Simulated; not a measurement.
# Se4Sc4, r2SCAN: a self-consistent calculation at fixed positions

Program: an electronic-structure code (development build), plane waves with its own PAW datasets. The cell is strained, with displaced atoms. It was generated, and needn't be a real material.

## Input

Lengths are in Å, energies in eV and positions fractional. Keys for the starting density, mixing and convergence are left out.

```yaml
crystal:
  lattice:
    - [-5.501074, -0.059026, -0.106498]
    - [0.106498, -0.090055, 5.460996]
    - [-2.638262, 5.313078, 2.587194]
  atoms:
    - { symbol: Se, position: [0.257504, 0.263699, 0.504482] }
    - { symbol: Se, position: [0.70545, 0.743246, 0.509545] }
    - { symbol: Se, position: [0.010697, 0.473593, 0.013249] }
    - { symbol: Se, position: [0.472002, 0.973615, 0.051646] }
    - { symbol: Sc, position: [0.005142, 0.972863, 0.031158] }
    - { symbol: Sc, position: [0.497924, 0.546688, 0.024407] }
    - { symbol: Sc, position: [0.276164, 0.736048, 0.486097] }
    - { symbol: Sc, position: [0.769893, 0.242124, 0.489739] }
kpoints:
  mp_grid: { grid: [4, 4, 4], shift: [0.5, 0.0, 0.5] }
magnetization:
  spin_polarized: false
scf:
  occupations: { method: fermi_dirac }
  lower_state_search: "off"
hamiltonian:
  pseudopotentials: { kind: paw }
  xc: r2scan
basis:
  ecutwfc: 500
```

## Result

- Free energy: -30487.7848 eV per cell, -3810.9731 eV per atom (its zero depends on the PAW datasets)
- Energy extrapolated to zero smearing: -30487.6968 eV per cell
- Valence electrons: 108
- k-points at the start of the run: 32
- Spin: not polarised

Electrons near each atom are the smooth valence density's integral over a sphere (radii in Å: Se 1.40, Sc 1.40). The spheres may overlap, only waves up to 11 Å⁻¹ are summed, and the values aren't ionic charges.

| Atom | Electrons |
|---|---|
| Se 1 | 15.33 |
| Se 2 | 15.37 |
| Se 3 | 15.32 |
| Se 4 | 15.45 |
| Sc 5 | 9.60 |
| Sc 6 | 9.68 |
| Sc 7 | 9.86 |
| Sc 8 | 9.57 |

Long-wave Fourier components of the smooth valence density, as the integral over the cell of the density times exp(-iG·r), in electrons:

| h k l | d, Å | Re | Im |
|---|---|---|---|
| 0 0 1 | 5.384 | -0.97 | -8.93 |
| 1 0 0 | 4.941 | -4.62 | -4.22 |
| 0 1 0 | 4.934 | -1.86 | 4.03 |
| 1 0 1 | 4.852 | 4.01 | -0.48 |
| 0 1 1 | 4.802 | 2.56 | 0.19 |
| 1 -1 0 | 3.951 | -0.18 | 10.4 |
| 1 1 1 | 3.798 | -1.32 | -2.83 |
| 1 -1 1 | 3.198 | -18.4 | 1.54 |
| 1 -1 -1 | 3.173 | -18.9 | -7.09 |
| 1 1 0 | 3.163 | -17.8 | -9.01 |
| 1 1 2 | 3.048 | -19.0 | -0.26 |
| 0 1 -1 | 3.046 | 0.54 | 5.75 |
| 1 0 -1 | 3.037 | 5.68 | -4.60 |
| 1 0 2 | 2.975 | -2.26 | 1.57 |

This state isn't known to be the ground state.
